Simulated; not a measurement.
# HoSb3, PBE: a self-consistent calculation at fixed positions

Program: an electronic-structure code (development build), plane waves with its own PAW datasets. The cell is a known structure type with other elements put in, at an estimated volume. It was generated, and needn't be a real material.

## Input

Lengths are in Å, energies in eV and positions fractional. Keys for the starting density, mixing and convergence are left out.

```yaml
crystal:
  lattice:
    - [5.051109, 0.0, 0.0]
    - [0.0, 5.051109, 0.0]
    - [0.0, 0.0, 5.051109]
  atoms:
    - { symbol: Ho, position: [0.0, 0.0, 0.0] }
    - { symbol: Sb, position: [0.0, 0.5, 0.5] }
    - { symbol: Sb, position: [0.5, 0.0, 0.5] }
    - { symbol: Sb, position: [0.5, 0.5, 0.0] }
kpoints:
  mp_grid: { grid: [4, 4, 4], shift: [0.5, 0.5, 0.5] }
magnetization:
  spin_polarized: false
scf:
  occupations: { method: fermi_dirac }
  lower_state_search: "off"
hamiltonian:
  pseudopotentials: { kind: paw }
  xc: pbe
basis:
  ecutwfc: 420
```

## Result

- Free energy: -30771.9127 eV per cell, -7692.9782 eV per atom (its zero depends on the PAW datasets)
- Energy extrapolated to zero smearing: -30771.5535 eV per cell
- Valence electrons: 66
- k-points at the start of the run: 4
- Spin: not polarised

Electrons near each atom are the smooth valence density's integral over a sphere (radii in Å: Ho 1.40, Sb 1.40). The spheres may overlap, only waves up to 11 Å⁻¹ are summed, and the values aren't ionic charges.

| Atom | Electrons |
|---|---|
| Ho 1 | 18.82 |
| Sb 2 | 12.91 |
| Sb 3 | 12.91 |
| Sb 4 | 12.91 |

Long-wave Fourier components of the smooth valence density, as its integral over the cell times exp(-iG·r), in electrons:

| h k l | d, Å | Re | Im |
|---|---|---|---|
| 0 0 1 | 5.051 | 5.32 | 0.00 |
| 0 1 0 | 5.051 | 5.32 | 0.00 |
| 1 0 0 | 5.051 | 5.32 | 0.00 |
| 0 1 1 | 3.572 | 4.92 | 0.00 |
| 0 1 -1 | 3.572 | 4.92 | 0.00 |
| 1 0 1 | 3.572 | 4.92 | 0.00 |
| 1 0 -1 | 3.572 | 4.92 | 0.00 |
| 1 1 0 | 3.572 | 4.92 | 0.00 |
| 1 -1 0 | 3.572 | 4.92 | 0.00 |
| 1 1 1 | 2.916 | 39.1 | 0.00 |
| 1 1 -1 | 2.916 | 39.1 | 0.00 |
| 1 -1 1 | 2.916 | 39.1 | 0.00 |
| 1 -1 -1 | 2.916 | 39.1 | 0.00 |
| 0 0 2 | 2.526 | 34.6 | 0.00 |

This state isn't known to be the ground state.
